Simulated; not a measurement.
# ZnCd2Ce, PBE: a self-consistent calculation at fixed positions

Program: an electronic-structure code (development build), plane waves with its own PAW datasets. The cell is a known structure type with other elements put in, then strained and with its atoms displaced. It was generated, and needn't be a real material.

## Input

Lengths are in Å, energies in eV and positions fractional. Keys for the starting density, mixing and convergence are left out.

```yaml
crystal:
  lattice:
    - [0.013126, 3.338494, 3.195744]
    - [3.380604, -0.047402, 3.256271]
    - [3.328729, 3.347146, 0.004474]
  atoms:
    - { symbol: Zn, position: [0.99629, 0.995982, 0.005692] }
    - { symbol: Cd, position: [0.244422, 0.27497, 0.209331] }
    - { symbol: Cd, position: [0.690634, 0.74552, 0.76125] }
    - { symbol: Ce, position: [0.458071, 0.517975, 0.489306] }
kpoints:
  mp_grid: { grid: [5, 5, 5], shift: [0.5, 0.0, 0.5] }
magnetization:
  spin_polarized: false
scf:
  occupations: { method: fermi_dirac }
  lower_state_search: "off"
hamiltonian:
  pseudopotentials: { kind: paw }
  xc: pbe
basis:
  ecutwfc: 420
```

## Result

- Free energy: -26402.6166 eV per cell, -6600.6541 eV per atom (its zero depends on the PAW datasets)
- Energy extrapolated to zero smearing: -26402.5334 eV per cell
- Valence electrons: 64
- k-points at the start of the run: 63
- Spin: not polarised

Electrons near each atom are the smooth valence density's integral over a sphere (radii in Å: Zn 1.40, Cd 1.40, Ce 1.40). The spheres may overlap, only waves up to 11 Å⁻¹ are summed, and the values aren't ionic charges.

| Atom | Electrons |
|---|---|
| Zn 1 | 11.36 |
| Cd 2 | 19.10 |
| Cd 3 | 19.12 |
| Ce 4 | 9.67 |

Long-wave Fourier components of the smooth valence density, as its integral over the cell times exp(-iG·r), in electrons:

| h k l | d, Å | Re | Im |
|---|---|---|---|
| 0 1 0 | 3.885 | 0.15 | 1.18 |
| 1 1 1 | 3.812 | 6.15 | -0.58 |
| 0 0 1 | 3.805 | 8.04 | -0.31 |
| 1 0 0 | 3.790 | -1.76 | -2.50 |
| 1 0 1 | 3.366 | -13.5 | -6.77 |
| 0 1 1 | 3.347 | -14.4 | -1.15 |
| 1 1 0 | 3.223 | -13.1 | -2.60 |
| 1 -1 0 | 2.387 | 31.3 | 6.89 |
| 1 1 2 | 2.360 | 30.6 | 7.58 |
| 0 1 -1 | 2.348 | 30.7 | -3.35 |
| 1 2 1 | 2.345 | 31.0 | 4.14 |
| 2 1 1 | 2.309 | 28.2 | 10.2 |
| 1 0 -1 | 2.299 | 29.7 | 3.15 |
| 1 -1 1 | 2.040 | 6.47 | -0.39 |

This state isn't known to be the ground state.
